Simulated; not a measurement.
# O2AlLi, PBE: a self-consistent calculation at fixed positions

Program: an electronic-structure code (development build), plane waves with its own PAW datasets. The cell is a known structure type with other elements put in, then strained and with its atoms displaced. It was generated, and needn't be a real material.

## Input

Lengths are in Å, energies in eV and positions fractional. Keys for the starting density, mixing and convergence are left out.

```yaml
crystal:
  lattice:
    - [2.79032, 0.016919, -0.010168]
    - [-1.380508, 2.43672, 0.042566]
    - [-1.407117, 0.878286, 4.424898]
  atoms:
    - { symbol: O, position: [0.222233, 0.726608, 0.742591] }
    - { symbol: O, position: [0.76072, 0.240071, 0.284907] }
    - { symbol: Al, position: [0.488027, 0.53485, 0.489012] }
    - { symbol: Li, position: [0.97872, 0.016992, 0.993766] }
kpoints:
  mp_grid: { grid: [7, 7, 4], shift: [0.5, 0.5, 0.5] }
magnetization:
  spin_polarized: false
scf:
  occupations: { method: fermi_dirac, width: 0.0487 }
  lower_state_search: "off"
hamiltonian:
  pseudopotentials: { kind: paw }
  xc: pbe
basis:
  ecutwfc: 420
```

## Result

- Free energy: -1882.5094 eV per cell, -470.6273 eV per atom (its zero depends on the PAW datasets)
- Energy extrapolated to zero smearing: -1882.5094 eV per cell
- Valence electrons: 18
- k-points at the start of the run: 98
- Spin: not polarised

Electrons near each atom are the smooth valence density's integral over a sphere (radii in Å: O 0.95, Al 1.40, Li 1.40). The spheres may overlap, only waves up to 11 Å⁻¹ are summed, and the values aren't ionic charges.

| Atom | Electrons |
|---|---|
| O 1 | 5.86 |
| O 2 | 5.93 |
| Al 3 | 4.15 |
| Li 4 | 4.15 |

Long-wave Fourier components of the smooth valence density, as the integral over the cell of the density times exp(-iG·r), in electrons:

| h k l | d, Å | Re | Im |
|---|---|---|---|
| 0 0 1 | 4.406 | -0.41 | 0.17 |
| 1 0 0 | 2.400 | 2.49 | 0.29 |
| 0 1 0 | 2.390 | 1.25 | -0.20 |
| 1 -1 -1 | 2.381 | 1.97 | 0.30 |
| 0 1 1 | 2.316 | -5.60 | -0.28 |
| 1 0 -1 | 2.279 | -5.54 | -0.87 |
| 1 -1 0 | 2.248 | -5.53 | 0.80 |
| 0 0 2 | 2.203 | -4.96 | 1.30 |
| 1 0 1 | 1.969 | 7.22 | 0.05 |
| 1 -1 -2 | 1.968 | 7.27 | 0.95 |
| 0 1 -1 | 1.936 | 7.11 | 0.93 |
| 0 1 2 | 1.824 | 3.20 | -0.12 |
| 1 0 -2 | 1.783 | 2.28 | 0.23 |
| 1 -1 1 | 1.762 | 2.55 | 0.28 |

This state isn't known to be the ground state.
